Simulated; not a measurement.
# S8Pd4, LDA: a self-consistent calculation at fixed positions

Program: an electronic-structure code (development build), plane waves with its own PAW datasets. The cell matches entry 2310589 of the Crystallography Open Database, at 1.048 times its volume per atom.

## Input

Lengths are in Å, energies in eV and positions fractional. Keys for the starting density, mixing and convergence are left out.

```yaml
crystal:
  lattice:
    - [5.54614008, 0.0, 0.0]
    - [0.0, 5.62841799, 0.0]
    - [0.0, 0.0, 7.64981336]
  atoms:
    - { symbol: S, position: [0.107, 0.112, 0.425] }
    - { symbol: S, position: [0.393, 0.888, 0.925] }
    - { symbol: S, position: [0.607, 0.388, 0.575] }
    - { symbol: S, position: [0.893, 0.612, 0.075] }
    - { symbol: S, position: [0.893, 0.888, 0.575] }
    - { symbol: S, position: [0.607, 0.112, 0.075] }
    - { symbol: S, position: [0.393, 0.612, 0.425] }
    - { symbol: S, position: [0.107, 0.388, 0.925] }
    - { symbol: Pd, position: [0.0, 0.0, 0.0] }
    - { symbol: Pd, position: [0.5, 0.0, 0.5] }
    - { symbol: Pd, position: [0.5, 0.5, 0.0] }
    - { symbol: Pd, position: [0.0, 0.5, 0.5] }
kpoints:
  mp_grid: { grid: [3, 3, 3], shift: [0.0, 0.0, 0.5] }
magnetization:
  spin_polarized: false
scf:
  occupations: { method: fermi_dirac }
  lower_state_search: "off"
hamiltonian:
  pseudopotentials: { kind: paw }
  xc: lda
basis:
  ecutwfc: 420
```

## Result

- Free energy: -34338.3454 eV per cell, -2861.5288 eV per atom (its zero depends on the PAW datasets)
- Energy extrapolated to zero smearing: -34338.3245 eV per cell
- Valence electrons: 120
- k-points at the start of the run: 8
- Spin: not polarised

Electrons near each atom are the smooth valence density's integral over a sphere (radii in Å: S 1.32, Pd 1.40). The spheres may overlap, only waves up to 11 Å⁻¹ are summed, and the values aren't ionic charges.

| Atom | Electrons |
|---|---|
| S 1 | 5.47 |
| S 2 | 5.47 |
| S 3 | 5.47 |
| S 4 | 5.47 |
| S 5 | 5.47 |
| S 6 | 5.47 |
| S 7 | 5.47 |
| S 8 | 5.47 |
| Pd 9 | 17.51 |
| Pd 10 | 17.51 |
| Pd 11 | 17.51 |
| Pd 12 | 17.51 |

Long-wave Fourier components of the smooth valence density, as its integral over the cell times exp(-iG·r), in electrons:

| h k l | d, Å | Re | Im |
|---|---|---|---|
| 0 0 2 | 3.825 | 70.4 | 0.00 |
| 1 1 1 | 3.510 | 38.3 | 0.00 |
| 1 1 -1 | 3.510 | 38.3 | 0.00 |
| 1 -1 1 | 3.510 | 38.3 | 0.00 |
| 1 -1 -1 | 3.510 | 38.3 | 0.00 |
| 1 0 2 | 3.149 | 10.7 | 0.00 |
| 1 0 -2 | 3.149 | -10.7 | 0.00 |
| 0 2 0 | 2.814 | 47.2 | 0.00 |
| 2 0 0 | 2.773 | 47.6 | 0.00 |
| 1 1 2 | 2.748 | 7.03 | 0.00 |
| 1 1 -2 | 2.748 | -7.03 | 0.00 |
| 1 -1 2 | 2.748 | -7.03 | 0.00 |
| 1 -1 -2 | 2.748 | 7.03 | 0.00 |
| 0 2 1 | 2.641 | -7.22 | 0.00 |

This state isn't known to be the ground state.
